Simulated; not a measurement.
# BP, PBE0: a self-consistent calculation at fixed positions

Program: an electronic-structure code (development build), plane waves with its own PAW datasets. The cell is strained, with displaced atoms. It was generated, and needn't be a real material.

## Input

Lengths are in Å, energies in eV and positions fractional. Keys for the starting density, mixing and convergence are left out.

```yaml
crystal:
  lattice:
    - [0.043361, 2.304867, 2.25503]
    - [2.330007, -0.006048, 2.304439]
    - [2.297991, 2.32226, 0.025968]
  atoms:
    - { symbol: B, position: [0.012784, 0.031532, 0.971849] }
    - { symbol: P, position: [0.219273, 0.242366, 0.280498] }
kpoints:
  mp_grid: { grid: [4, 4, 4], shift: [0, 0, 0] }
magnetization:
  spin_polarized: false
scf:
  occupations: { method: fermi_dirac }
hamiltonian:
  pseudopotentials: { kind: paw }
  xc: pbe0
basis:
  ecutwfc: 420
```

## Result

The hybrid ran on the mesh above. Its free energy and density were then corrected to a 7×7×7 mesh, by adding the change that a PBE run showed between the two meshes.

- Free energy: -912.9341 eV per cell, -456.4670 eV per atom (its zero depends on the PAW datasets)
- Valence electrons: 8
- k-points at the start of the run: 36
- Spin: not polarised

Electrons near each atom are the smooth valence density's integral over a sphere (radii in Å: B 1.15, P 1.39). The spheres may overlap, only waves up to 11 Å⁻¹ are summed, and the values aren't ionic charges.

| Atom | Electrons |
|---|---|
| B 1 | 3.24 |
| P 2 | 5.16 |

Long-wave Fourier components of the smooth valence density, as its integral over the cell times exp(-iG·r), in electrons:

| h k l | d, Å | Re | Im |
|---|---|---|---|
| 0 1 0 | 2.680 | 1.24 | -1.58 |
| 1 1 1 | 2.671 | 1.16 | 1.23 |
| 0 0 1 | 2.630 | 0.94 | -1.07 |
| 1 0 0 | 2.603 | 1.36 | -1.29 |
| 1 0 1 | 2.317 | 0.01 | 0.10 |
| 0 1 1 | 2.291 | 0.03 | 0.09 |
| 1 1 0 | 2.266 | 0.02 | -0.39 |
| 1 2 1 | 1.638 | 0.07 | -0.07 |
| 1 1 2 | 1.633 | -0.05 | 0.04 |
| 0 1 -1 | 1.628 | 0.00 | -0.10 |
| 1 -1 0 | 1.625 | 0.10 | 0.02 |
| 2 1 1 | 1.611 | 0.02 | -0.05 |
| 1 0 -1 | 1.585 | -0.06 | -0.09 |
| 1 -1 1 | 1.399 | -0.08 | 0.28 |

This state isn't known to be the ground state.
